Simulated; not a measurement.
# GeS4SrLi2, PBE: a self-consistent calculation at fixed positions

Program: an electronic-structure code (development build), plane waves with its own PAW datasets. The cell is strained, with displaced atoms. It was generated, and needn't be a real material.

## Input

Lengths are in Å, energies in eV and positions fractional. Keys for the starting density, mixing and convergence are left out.

```yaml
crystal:
  lattice:
    - [-3.332426, 3.334647, 3.862021]
    - [3.35923, -3.309252, 3.86321]
    - [3.294987, 3.271813, -3.840587]
  atoms:
    - { symbol: Ge, position: [0.510309, 0.515378, 0.016338] }
    - { symbol: S, position: [0.196956, 0.56323, 0.026953] }
    - { symbol: S, position: [0.445568, 0.484296, 0.579146] }
    - { symbol: S, position: [0.536112, 0.138968, 0.996136] }
    - { symbol: S, position: [0.884019, 0.927826, 0.450073] }
    - { symbol: Sr, position: [0.976302, 0.989474, 0.996609] }
    - { symbol: Li, position: [0.822576, 0.267227, 0.496104] }
    - { symbol: Li, position: [0.216641, 0.703403, 0.451334] }
kpoints:
  mp_grid: { grid: [4, 4, 4], shift: [0.0, 0.0, 0.0] }
magnetization:
  spin_polarized: false
scf:
  occupations: { method: fermi_dirac }
  lower_state_search: "off"
hamiltonian:
  pseudopotentials: { kind: paw }
  xc: pbe
basis:
  ecutwfc: 420
```

## Result

- Free energy: -11865.3631 eV per cell, -1483.1704 eV per atom (its zero depends on the PAW datasets)
- Energy extrapolated to zero smearing: -11865.3631 eV per cell
- Valence electrons: 54
- k-points at the start of the run: 36
- Spin: not polarised

Electrons near each atom are the smooth valence density's integral over a sphere (radii in Å: Ge 1.40, S 1.32, Sr 1.40, Li 1.40). The spheres may overlap, only waves up to 11 Å⁻¹ are summed, and the values aren't ionic charges.

| Atom | Electrons |
|---|---|
| Ge 1 | 13.31 |
| S 2 | 5.60 |
| S 3 | 5.31 |
| S 4 | 5.32 |
| S 5 | 5.36 |
| Sr 6 | 8.00 |
| Li 7 | 3.00 |
| Li 8 | 2.95 |

Long-wave Fourier components of the smooth valence density, as its integral over the cell times exp(-iG·r), in electrons:

| h k l | d, Å | Re | Im |
|---|---|---|---|
| 0 1 0 | 5.059 | -7.23 | 1.32 |
| 1 0 0 | 5.037 | -7.18 | -0.13 |
| 1 0 -1 | 5.024 | -8.97 | -0.58 |
| 0 1 -1 | 5.004 | -6.78 | -0.38 |
| 1 -1 0 | 4.715 | 16.1 | 4.85 |
| 0 0 1 | 4.662 | 14.4 | -1.67 |
| 1 1 -1 | 3.862 | 6.12 | 2.48 |
| 1 -1 -1 | 3.327 | 8.27 | -1.67 |
| 1 -1 1 | 3.303 | 9.13 | -0.59 |
| 1 1 0 | 2.988 | 19.6 | 8.01 |
| 0 2 -1 | 2.988 | 15.1 | -7.63 |
| 2 0 -1 | 2.988 | 15.3 | -8.36 |
| 1 1 -2 | 2.960 | 18.1 | 8.78 |
| 1 -2 0 | 2.787 | -2.58 | -5.40 |

This state isn't known to be the ground state.
